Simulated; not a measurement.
# V2Fe4O8, PBE +U: a self-consistent calculation at fixed positions

Program: an electronic-structure code (development build), plane waves with its own PAW datasets. The cell is a known structure type with other elements put in, at an estimated volume. It was generated, and needn't be a real material.

## Input

Lengths are in Å, energies in eV and positions fractional. Keys for the starting density, mixing and convergence are left out.

```yaml
crystal:
  lattice:
    - [0.0, 3.86776183, 3.86776183]
    - [3.86776183, 0.0, 3.86776183]
    - [3.86776183, 3.86776183, 0.0]
  atoms:
    - { symbol: V, position: [0.125, 0.125, 0.125], spin: -2.0 }
    - { symbol: V, position: [0.875, 0.875, 0.875], spin: -2.0 }
    - { symbol: Fe, position: [0.5, 0.5, 0.5], spin: 4.0 }
    - { symbol: Fe, position: [0.0, 0.5, 0.5], spin: 4.0 }
    - { symbol: Fe, position: [0.5, 0.5, 0.0], spin: 4.0 }
    - { symbol: Fe, position: [0.5, 0.0, 0.5], spin: 4.0 }
    - { symbol: O, position: [0.2635, 0.2635, 0.2635] }
    - { symbol: O, position: [0.2905, 0.7365, 0.7365] }
    - { symbol: O, position: [0.2635, 0.2635, 0.7095] }
    - { symbol: O, position: [0.7365, 0.2905, 0.7365] }
    - { symbol: O, position: [0.7095, 0.2635, 0.2635] }
    - { symbol: O, position: [0.7365, 0.7365, 0.7365] }
    - { symbol: O, position: [0.2635, 0.7095, 0.2635] }
    - { symbol: O, position: [0.7365, 0.7365, 0.2905] }
kpoints:
  mp_grid: { grid: [4, 4, 4], shift: [0.0, 0.0, 0.0] }
magnetization:
  spin_polarized: true
scf:
  occupations: { method: fermi_dirac }
hamiltonian:
  pseudopotentials: { kind: paw }
  xc: pbe
  hubbard:
    projectors: all-electron-ortho-atomic
    sites: [{ species: Fe, l: d, u_eff: 2.4 }, { species: V, l: d, u_eff: 5.8 }]
basis:
  ecutwfc: 420
```

## Result

- Free energy: -28268.3145 eV per cell, -2019.1653 eV per atom (its zero depends on the PAW datasets)
- Energy extrapolated to zero smearing: -28268.2666 eV per cell
- Valence electrons: 138
- k-points at the start of the run: 36 (the crystal's symmetry wasn't imposed)
- Spin: collinear
- Total spin moment of the cell: about -2.0 μB

Electrons near each atom are the smooth valence density's integral over a sphere (radii in Å: V 1.40, Fe 1.40, O 0.95). The spheres may overlap, only waves up to 11 Å⁻¹ are summed, and the values aren't ionic charges. The spin moments are the program's own, from other spheres that don't overlap.

| Atom | Electrons | Spin moment, μB |
|---|---|---|
| V 1 | 13.36 | -1.49 |
| V 2 | 13.36 | -1.49 |
| Fe 3 | 18.11 | 0.61 |
| Fe 4 | 18.20 | 0.23 |
| Fe 5 | 18.11 | 0.61 |
| Fe 6 | 18.20 | 0.23 |
| O 7 | 5.97 | 0.03 |
| O 8 | 5.97 | 0.02 |
| O 9 | 5.97 | 0.03 |
| O 10 | 5.97 | 0.02 |
| O 11 | 5.97 | 0.02 |
| O 12 | 5.97 | 0.03 |
| O 13 | 5.97 | 0.02 |
| O 14 | 5.97 | 0.03 |

Long-wave Fourier components of the smooth valence density, as its integral over the cell times exp(-iG·r), in electrons:

| h k l | d, Å | Re | Im |
|---|---|---|---|
| 0 0 1 | 4.466 | -18.0 | 0.00 |
| 0 1 0 | 4.466 | -17.8 | 0.00 |
| 1 0 0 | 4.466 | -17.8 | 0.00 |
| 1 1 1 | 4.466 | 18.0 | 0.00 |
| 1 1 0 | 3.868 | -0.14 | 0.00 |
| 0 1 -1 | 2.735 | 16.4 | 0.00 |
| 1 0 -1 | 2.735 | 16.3 | 0.00 |
| 1 1 2 | 2.735 | -16.6 | 0.00 |
| 1 2 1 | 2.735 | -16.3 | 0.00 |
| 1 -1 0 | 2.735 | 16.3 | 0.00 |
| 2 1 1 | 2.735 | -16.4 | 0.00 |
| 0 1 2 | 2.332 | -27.8 | 0.00 |
| 0 2 1 | 2.332 | -27.9 | 0.00 |
| 1 0 2 | 2.332 | -27.7 | 0.00 |

This state isn't known to be the ground state.
